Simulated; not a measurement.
# Fe2Sb2, PBE +U: a self-consistent calculation at fixed positions

Program: an electronic-structure code (development build), plane waves with its own PAW datasets. The cell is a known structure type with other elements put in, at an estimated volume. It was generated, and needn't be a real material.

## Input

Lengths are in Å, energies in eV and positions fractional. Keys for the starting density, mixing and convergence are left out.

```yaml
crystal:
  lattice:
    - [5.67619935, 2.83809968, 2.83809968]
    - [2.83809968, 5.67619935, 2.83809968]
    - [2.83809968, 2.83809968, 5.67619935]
  symmetry: { detect: false, time_reversal: true }
  atoms:
    - { symbol: Fe, position: [0.0, 0.0, 0.0], spin: 5.0 }
    - { symbol: Fe, position: [0.5, 0.5, 0.5], spin: 5.0 }
    - { symbol: Sb, position: [0.25, 0.25, 0.25] }
    - { symbol: Sb, position: [0.75, 0.75, 0.75] }
kpoints:
  mp_grid: { grid: [5, 5, 5], shift: [0.0, 0.0, 0.0] }
magnetization:
  spin_polarized: true
scf:
  occupations: { method: fermi_dirac }
hamiltonian:
  pseudopotentials: { kind: paw }
  xc: pbe
  hubbard:
    projectors: all-electron-ortho-atomic
    sites: [{ species: Fe, l: d, u_eff: 3.63 }]
basis:
  ecutwfc: 420
```

## Result

- Free energy: -21924.9668 eV per cell, -5481.2417 eV per atom (its zero depends on the PAW datasets)
- Energy extrapolated to zero smearing: -21924.9334 eV per cell
- Valence electrons: 62
- k-points at the start of the run: 63
- Spin: collinear
- Total spin moment of the cell: about 6.2 μB

Electrons near each atom are the smooth valence density's integral over a sphere (radii in Å: Fe 1.40, Sb 1.40). The spheres may overlap, only waves up to 11 Å⁻¹ are summed, and the values aren't ionic charges. The spin moments are the program's own, from other spheres that don't overlap.

| Atom | Electrons | Spin moment, μB |
|---|---|---|
| Fe 1 | 15.11 | 3.24 |
| Fe 2 | 15.11 | 3.24 |
| Sb 3 | 13.11 | -0.14 |
| Sb 4 | 13.11 | -0.14 |

Long-wave Fourier components of the smooth valence density, as its integral over the cell times exp(-iG·r), in electrons:

| h k l | d, Å | Re | Im |
|---|---|---|---|
| 0 1 0 | 3.423 | -0.04 | 0.00 |
| 1 0 0 | 3.423 | 0.04 | 0.00 |
| 2 2 2 | 3.277 | 4.77 | 0.00 |
| 1 1 0 | 3.277 | 4.77 | 0.00 |
| 0 1 1 | 3.277 | 4.77 | 0.00 |
| 1 0 1 | 3.277 | 4.77 | 0.00 |
| 1 1 2 | 2.838 | 38.7 | 0.00 |
| 1 2 1 | 2.838 | 38.8 | 0.00 |
| 2 1 1 | 2.838 | 38.8 | 0.00 |
| 2 3 2 | 2.185 | -0.14 | 0.00 |
| 3 2 2 | 2.185 | 0.14 | 0.00 |
| 2 3 3 | 2.007 | 28.7 | 0.00 |
| 3 2 3 | 2.007 | 28.7 | 0.00 |
| 3 3 2 | 2.007 | 28.7 | 0.00 |

This state isn't known to be the ground state.
